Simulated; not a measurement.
# Rh2Sr2, a composed functional: a self-consistent calculation at fixed positions

Program: an electronic-structure code (development build), plane waves with its own PAW datasets. The cell is a known structure type with other elements put in, then strained and with its atoms displaced. It was generated, and needn't be a real material.

## Input

Lengths are in Å, energies in eV and positions fractional. Keys for the starting density, mixing and convergence are left out.

```yaml
crystal:
  lattice:
    - [2.489016, 4.330257, 0.049836]
    - [-2.355699, 4.253287, -0.051242]
    - [0.108334, -0.00087, 5.35588]
  atoms:
    - { symbol: Rh, position: [0.974121, 0.952548, 0.010979], spin: 1.0 }
    - { symbol: Rh, position: [0.050665, 0.92617, 0.468613], spin: 1.0 }
    - { symbol: Sr, position: [0.297114, 0.278383, 0.23453] }
    - { symbol: Sr, position: [0.648328, 0.683576, 0.71424] }
kpoints:
  mp_grid: { grid: [4, 4, 4], shift: [0, 0, 0] }
magnetization:
  spin_polarized: true
scf:
  occupations: { method: fermi_dirac }
hamiltonian:
  pseudopotentials: { kind: paw }
  xc:
    exchange: hjs_pbesol
    correlation: pbesol
    exx: { coeff: 0.251, omega: 0.272 }
basis:
  ecutwfc: 420
```

## Result

- Free energy: -19734.9421 eV per cell, -4933.7355 eV per atom (its zero depends on the PAW datasets)
- Energy extrapolated to zero smearing: -19734.9141 eV per cell
- Valence electrons: 54
- k-points at the start of the run: 36
- Spin: collinear
- Total spin moment of the cell: about 0.8 μB

Electrons near each atom are the smooth valence density's integral over a sphere (radii in Å: Rh 1.40, Sr 1.40). The spheres may overlap, only waves up to 11 Å⁻¹ are summed, and the values aren't ionic charges. The spin moments are the program's own, from other spheres that don't overlap.

| Atom | Electrons | Spin moment, μB |
|---|---|---|
| Rh 1 | 16.21 | 0.60 |
| Rh 2 | 16.28 | 0.52 |
| Sr 3 | 8.12 | -0.04 |
| Sr 4 | 8.07 | -0.03 |

Long-wave Fourier components of the smooth valence density, as its integral over the cell times exp(-iG·r), in electrons:

| h k l | d, Å | Re | Im |
|---|---|---|---|
| 0 0 1 | 5.353 | -0.68 | -4.05 |
| 1 1 0 | 4.290 | 16.6 | 5.33 |
| 1 0 0 | 4.273 | 20.4 | -3.06 |
| 0 1 0 | 4.160 | 20.9 | 9.44 |
| 1 0 1 | 3.399 | -8.61 | -0.39 |
| 1 1 -1 | 3.350 | -8.28 | 5.69 |
| 1 1 1 | 3.345 | 6.66 | 3.90 |
| 0 1 -1 | 3.343 | 9.73 | 0.71 |
| 1 0 -1 | 3.283 | 10.6 | 8.46 |
| 0 1 1 | 3.229 | -6.93 | -7.04 |
| 0 0 2 | 2.676 | 11.0 | -0.13 |
| 2 1 0 | 2.497 | 21.9 | 6.65 |
| 1 2 0 | 2.429 | 18.8 | 13.2 |
| 1 -1 0 | 2.420 | 21.3 | -6.88 |

This state isn't known to be the ground state.
